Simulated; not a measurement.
# Sm2Pd2K2O6, a composed functional: a self-consistent calculation at fixed positions

Program: an electronic-structure code (development build), plane waves with its own PAW datasets. The cell is strained, with displaced atoms. It was generated, and needn't be a real material.

## Input

Lengths are in Å, energies in eV and positions fractional. Keys for the starting density, mixing and convergence are left out.

```yaml
crystal:
  lattice:
    - [0.0164, 3.983619, 0.009955]
    - [6.651653, -1.96446, -0.011513]
    - [1.898672, -0.010226, -7.245003]
  atoms:
    - { symbol: Sm, position: [0.65706, 0.300289, 0.918674] }
    - { symbol: Sm, position: [0.345707, 0.695481, 0.071294] }
    - { symbol: Pd, position: [0.013457, 0.008676, 0.218625] }
    - { symbol: Pd, position: [0.997633, 0.988444, 0.78142] }
    - { symbol: K, position: [0.357614, 0.720486, 0.565599] }
    - { symbol: K, position: [0.63981, 0.276859, 0.441224] }
    - { symbol: O, position: [0.827914, 0.65414, 0.870257] }
    - { symbol: O, position: [0.168402, 0.332506, 0.129075] }
    - { symbol: O, position: [0.489057, 0.989633, 0.804451] }
    - { symbol: O, position: [0.494584, 0.004552, 0.191476] }
    - { symbol: O, position: [0.160992, 0.308197, 0.725052] }
    - { symbol: O, position: [0.840314, 0.690953, 0.272706] }
kpoints:
  mp_grid: { grid: [5, 3, 3], shift: [0.0, 0.5, 0.0] }
magnetization:
  spin_polarized: false
scf:
  occupations: { method: fermi_dirac }
  lower_state_search: standard
hamiltonian:
  pseudopotentials: { kind: paw }
  xc: { exchange: r2scan, correlation: pbe }
basis:
  ecutwfc: 500
```

## Result

- Free energy: -36980.9436 eV per cell, -3081.7453 eV per atom (its zero depends on the PAW datasets)
- Energy extrapolated to zero smearing: -36980.6832 eV per cell
- Valence electrons: 122
- k-points at the start of the run: 23
- Spin: not polarised

Electrons near each atom are the smooth valence density's integral over a sphere (radii in Å: Sm 1.40, Pd 1.40, K 1.40, O 0.95). The spheres may overlap, only waves up to 11 Å⁻¹ are summed, and the values aren't ionic charges.

| Atom | Electrons |
|---|---|
| Sm 1 | 13.62 |
| Sm 2 | 13.60 |
| Pd 3 | 17.59 |
| Pd 4 | 17.54 |
| K 5 | 7.86 |
| K 6 | 7.86 |
| O 7 | 5.66 |
| O 8 | 5.66 |
| O 9 | 5.76 |
| O 10 | 5.75 |
| O 11 | 5.64 |
| O 12 | 5.64 |

Long-wave Fourier components of the smooth valence density, as its integral over the cell times exp(-iG·r), in electrons:

| h k l | d, Å | Re | Im |
|---|---|---|---|
| 0 0 1 | 7.243 | 26.9 | 1.12 |
| 0 1 0 | 6.440 | 22.0 | 0.10 |
| 0 1 1 | 5.568 | 8.29 | -0.03 |
| 0 1 -1 | 4.300 | -4.55 | 0.73 |
| 1 0 0 | 3.816 | 7.84 | -1.39 |
| 1 -1 0 | 3.796 | 7.36 | -1.44 |
| 0 0 2 | 3.622 | -22.0 | 0.06 |
| 0 1 2 | 3.568 | -21.4 | -0.25 |
| 1 0 1 | 3.479 | -2.21 | -0.88 |
| 1 -1 -1 | 3.478 | -1.99 | 0.90 |
| 1 0 -1 | 3.282 | 4.01 | 0.03 |
| 0 2 1 | 3.267 | -5.18 | -0.72 |
| 1 -1 1 | 3.257 | 2.57 | -0.75 |
| 0 2 0 | 3.220 | -2.25 | -0.15 |

This state isn't known to be the ground state.
